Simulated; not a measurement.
# H2Y, CAM-B3LYP: a self-consistent calculation at fixed positions

Program: an electronic-structure code (development build), plane waves with its own PAW datasets. The cell is strained, with displaced atoms. It was generated, and needn't be a real material.

## Input

Lengths are in Å, energies in eV and positions fractional. Keys for the starting density, mixing and convergence are left out.

```yaml
crystal:
  lattice:
    - [0.120376, 2.572587, 2.53465]
    - [2.628519, -0.039674, 2.694701]
    - [2.546211, 2.650329, 0.042634]
  atoms:
    - { symbol: H, position: [0.250314, 0.314329, 0.311133] }
    - { symbol: H, position: [0.664972, 0.765554, 0.711348] }
    - { symbol: "Y", position: [0.081439, 0.996088, 0.987542] }
kpoints:
  mp_grid: { grid: [4, 4, 4], shift: [0, 0, 0] }
magnetization:
  spin_polarized: false
scf:
  occupations: { method: methfessel_paxton, width: 0.0985 }
hamiltonian:
  pseudopotentials: { kind: paw }
  xc: cam_b3lyp
basis:
  ecutwfc: 420
```

## Result

The hybrid ran on the mesh above. Its free energy and density were then corrected to a 6×6×6 mesh, by adding the change that a BLYP run showed between the two meshes.

- Free energy: -3896.6920 eV per cell, -1298.8973 eV per atom (its zero depends on the PAW datasets)
- Valence electrons: 13
- k-points at the start of the run: 36
- Spin: not polarised

Electrons near each atom are the smooth valence density's integral over a sphere (radii in Å: H 0.66, Y 1.40). The spheres may overlap, only waves up to 11 Å⁻¹ are summed, and the values aren't ionic charges.

| Atom | Electrons |
|---|---|
| H 1 | 0.72 |
| H 2 | 0.80 |
| Y 3 | 9.04 |

Long-wave Fourier components of the smooth valence density, as the integral over the cell of the density times exp(-iG·r), in electrons:

| h k l | d, Å | Re | Im |
|---|---|---|---|
| 0 1 0 | 3.090 | 5.16 | 0.20 |
| 1 1 1 | 3.031 | 5.94 | -2.19 |
| 0 0 1 | 2.958 | 4.60 | 0.43 |
| 1 0 0 | 2.843 | 3.84 | -2.43 |
| 1 0 1 | 2.629 | 2.90 | -2.14 |
| 1 1 0 | 2.585 | 2.59 | -2.07 |
| 0 1 1 | 2.521 | 3.03 | 0.81 |
| 0 1 -1 | 1.887 | 3.50 | -0.32 |
| 1 2 1 | 1.881 | 2.98 | -1.14 |
| 1 1 2 | 1.836 | 2.75 | -0.83 |
| 1 -1 0 | 1.804 | 2.74 | -0.69 |
| 2 1 1 | 1.802 | 1.88 | -1.69 |
| 1 0 -1 | 1.737 | 2.50 | -0.85 |
| 1 2 0 | 1.611 | 1.82 | -0.85 |

This state isn't known to be the ground state.
